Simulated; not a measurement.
# P2K3Be, PBE: a self-consistent calculation at fixed positions

Program: an electronic-structure code (development build), plane waves with its own PAW datasets. The cell is a crystal's, with a point defect. It was generated, and needn't be a real material.

## Input

Lengths are in Å, energies in eV and positions fractional. Keys for the starting density, mixing and convergence are left out.

```yaml
crystal:
  lattice:
    - [5.708825, 0.003808, 0.007014]
    - [-2.851114, 4.929315, -0.007174]
    - [0.008317, -3.293824, 8.540931]
  atoms:
    - { symbol: P, position: [0.06785, 0.222252, 0.237154] }
    - { symbol: P, position: [0.89903, 0.836254, 0.772182] }
    - { symbol: K, position: [0.352613, 0.727832, 0.097224] }
    - { symbol: K, position: [0.187438, 0.403471, 0.608141] }
    - { symbol: K, position: [0.772774, 0.565602, 0.338063] }
    - { symbol: Be, position: [0.988577, 0.01089, 0.007775] }
kpoints:
  mp_grid: { grid: [4, 4, 2], shift: [0.0, 0.0, 0.0] }
magnetization:
  spin_polarized: false
scf:
  occupations: { method: gaussian, width: 0.0784 }
  lower_state_search: "off"
hamiltonian:
  pseudopotentials: { kind: paw }
  xc: pbe
basis:
  ecutwfc: 420
```

## Result

- Free energy: -6218.2897 eV per cell, -1036.3816 eV per atom (its zero depends on the PAW datasets)
- Energy extrapolated to zero smearing: -6218.2754 eV per cell
- Valence electrons: 39
- k-points at the start of the run: 20
- Spin: not polarised

Electrons near each atom are the smooth valence density's integral over a sphere (radii in Å: P 1.39, K 1.40, Be 1.31). The spheres may overlap, only waves up to 11 Å⁻¹ are summed, and the values aren't ionic charges.

| Atom | Electrons |
|---|---|
| P 1 | 4.44 |
| P 2 | 4.26 |
| K 3 | 7.82 |
| K 4 | 7.81 |
| K 5 | 7.83 |
| Be 6 | 2.11 |

Long-wave Fourier components of the smooth valence density, as its integral over the cell times exp(-iG·r), in electrons:

| h k l | d, Å | Re | Im |
|---|---|---|---|
| 0 0 1 | 8.539 | -1.15 | -6.55 |
| 1 0 0 | 4.855 | 6.93 | -4.29 |
| 1 -1 0 | 4.846 | 5.02 | 6.73 |
| 0 1 -1 | 4.844 | 6.40 | 3.66 |
| 1 -1 1 | 4.612 | -6.83 | 5.53 |
| 1 0 -1 | 4.610 | -6.98 | -5.34 |
| 0 1 0 | 4.600 | -9.01 | 4.82 |
| 0 0 2 | 4.269 | -4.71 | -6.32 |
| 1 0 1 | 3.916 | -0.90 | -0.22 |
| 0 1 -2 | 3.910 | 1.14 | -0.23 |
| 1 -1 -1 | 3.905 | -1.32 | -0.64 |
| 1 -1 2 | 3.560 | 10.3 | 8.39 |
| 1 0 -2 | 3.555 | 10.8 | -7.48 |
| 0 1 1 | 3.550 | 9.60 | 8.78 |

This state isn't known to be the ground state.
